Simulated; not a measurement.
# Tl4S8H4, PBE: a self-consistent calculation at fixed positions

Program: an electronic-structure code (development build), plane waves with its own PAW datasets. The cell is a known structure type with other elements put in, then strained and with its atoms displaced. It was generated, and needn't be a real material.

## Input

Lengths are in Å, energies in eV and positions fractional. Keys for the starting density, mixing and convergence are left out.

```yaml
crystal:
  lattice:
    - [12.133569, 0.001165, -0.001344]
    - [0.000354, 3.688981, -0.000701]
    - [-0.00062, -0.001065, 5.603024]
  atoms:
    - { symbol: Tl, position: [0.351979, 0.238595, 0.546118] }
    - { symbol: Tl, position: [0.137865, 0.727229, 0.045649] }
    - { symbol: Tl, position: [0.851629, 0.253506, 0.959172] }
    - { symbol: Tl, position: [0.640224, 0.783706, 0.459299] }
    - { symbol: S, position: [0.200184, 0.248989, 0.298979] }
    - { symbol: S, position: [0.299143, 0.743186, 0.788172] }
    - { symbol: S, position: [0.698461, 0.278679, 0.183803] }
    - { symbol: S, position: [0.793087, 0.78573, 0.686988] }
    - { symbol: S, position: [0.437012, 0.778332, 0.318488] }
    - { symbol: S, position: [0.057488, 0.266474, 0.814414] }
    - { symbol: S, position: [0.947991, 0.744958, 0.194015] }
    - { symbol: S, position: [0.548773, 0.217175, 0.699821] }
    - { symbol: H, position: [0.425016, 0.764164, 0.09997] }
    - { symbol: H, position: [0.07371, 0.295282, 0.559708] }
    - { symbol: H, position: [0.925686, 0.759723, 0.408763] }
    - { symbol: H, position: [0.579333, 0.264871, 0.888112] }
kpoints:
  mp_grid: { grid: [2, 5, 3], shift: [0.0, 0.0, 0.0] }
magnetization:
  spin_polarized: false
scf:
  occupations: { method: fermi_dirac }
  lower_state_search: "off"
hamiltonian:
  pseudopotentials: { kind: paw }
  xc: pbe
basis:
  ecutwfc: 420
```

## Result

- Free energy: -53046.4514 eV per cell, -3315.4032 eV per atom (its zero depends on the PAW datasets)
- Energy extrapolated to zero smearing: -53046.4510 eV per cell
- Valence electrons: 104
- k-points at the start of the run: 16
- Spin: not polarised

Electrons near each atom are the smooth valence density's integral over a sphere (radii in Å: Tl 1.40, S 1.32, H 0.66). The spheres may overlap, only waves up to 11 Å⁻¹ are summed, and the values aren't ionic charges.

| Atom | Electrons |
|---|---|
| Tl 1 | 11.81 |
| Tl 2 | 11.72 |
| Tl 3 | 11.65 |
| Tl 4 | 11.68 |
| S 5 | 5.64 |
| S 6 | 5.63 |
| S 7 | 5.62 |
| S 8 | 5.64 |
| S 9 | 5.87 |
| S 10 | 5.68 |
| S 11 | 5.85 |
| S 12 | 5.96 |
| H 13 | 0.87 |
| H 14 | 0.66 |
| H 15 | 0.87 |
| H 16 | 1.01 |

Long-wave Fourier components of the smooth valence density, as its integral over the cell times exp(-iG·r), in electrons:

| h k l | d, Å | Re | Im |
|---|---|---|---|
| 1 0 0 | 12.134 | -0.10 | -0.45 |
| 2 0 0 | 6.067 | -9.30 | -0.67 |
| 0 0 1 | 5.603 | -0.32 | 0.20 |
| 1 0 -1 | 5.087 | 26.1 | 2.49 |
| 1 0 1 | 5.086 | 25.8 | -0.08 |
| 2 0 -1 | 4.117 | 7.70 | -0.42 |
| 2 0 1 | 4.116 | -6.87 | -1.62 |
| 3 0 0 | 4.045 | 0.77 | -1.28 |
| 0 1 0 | 3.689 | 1.70 | -0.21 |
| 1 1 0 | 3.530 | -3.46 | 2.14 |
| 1 -1 0 | 3.529 | -3.65 | 1.75 |
| 3 0 -1 | 3.280 | -20.9 | -1.73 |
| 3 0 1 | 3.279 | -21.0 | -2.28 |
| 2 1 0 | 3.152 | 12.3 | 2.19 |

This state isn't known to be the ground state.
